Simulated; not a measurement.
# RbH4, r2SCAN: a self-consistent calculation at fixed positions

Program: an electronic-structure code (development build), plane waves with its own PAW datasets. The system is an isolated atom, molecule or cluster in a periodic box.

## Input

Lengths are in Å, energies in eV and positions fractional. Keys for the starting density, mixing and convergence are left out.

```yaml
crystal:
  lattice:
    - [15.614195, 0.0, 0.0]
    - [0.0, 15.614195, 0.0]
    - [0.0, 0.0, 15.614195]
  atoms:
    - { symbol: Rb, position: [0.5, 0.5, 0.5] }
    - { symbol: H, position: [0.667042283, 0.5, 0.5] }
    - { symbol: H, position: [0.5, 0.667042283, 0.5] }
    - { symbol: H, position: [0.332957717, 0.5, 0.5] }
    - { symbol: H, position: [0.5, 0.332957717, 0.5] }
kpoints:
  mp_grid: { grid: [1, 1, 1], shift: [0.0, 0.0, 0.0] }
magnetization:
  spin_polarized: false
scf:
  occupations: { method: fermi_dirac, width: 0.0711 }
  lower_state_search: "off"
hamiltonian:
  pseudopotentials: { kind: paw }
  xc: r2scan
total_charge: 1
basis:
  ecutwfc: 500
```

## Result

- Free energy: -3324.5761 eV per cell, -664.9152 eV per atom (its zero depends on the PAW datasets)
- Energy extrapolated to zero smearing: -3324.4973 eV per cell
- Valence electrons: 12
- k-points at the start of the run: 1
- Spin: not polarised

Electrons near each atom are the smooth valence density's integral over a sphere (radii in Å: Rb 1.40, H 0.66). The spheres may overlap, only waves up to 11 Å⁻¹ are summed, and the values aren't ionic charges.

| Atom | Electrons |
|---|---|
| Rb 1 | 7.43 |
| H 2 | 0.41 |
| H 3 | 0.41 |
| H 4 | 0.41 |
| H 5 | 0.41 |

Long-wave Fourier components of the smooth valence density, as its integral over the cell times exp(-iG·r), in electrons:

| h k l | d, Å | Re | Im |
|---|---|---|---|
| 0 0 1 | 15.614 | -11.7 | 0.00 |
| 0 1 0 | 15.614 | -10.8 | 0.00 |
| 1 0 0 | 15.614 | -10.8 | 0.00 |
| 0 1 1 | 11.041 | 10.5 | 0.00 |
| 0 1 -1 | 11.041 | 10.5 | 0.00 |
| 1 0 1 | 11.041 | 10.5 | 0.00 |
| 1 0 -1 | 11.041 | 10.5 | 0.00 |
| 1 1 0 | 11.041 | 9.65 | 0.00 |
| 1 -1 0 | 11.041 | 9.65 | 0.00 |
| 1 1 1 | 9.015 | -9.42 | 0.00 |
| 1 1 -1 | 9.015 | -9.42 | 0.00 |
| 1 -1 1 | 9.015 | -9.42 | 0.00 |
| 1 -1 -1 | 9.015 | -9.42 | 0.00 |
| 0 0 2 | 7.807 | 10.9 | 0.00 |

This state isn't known to be the ground state.
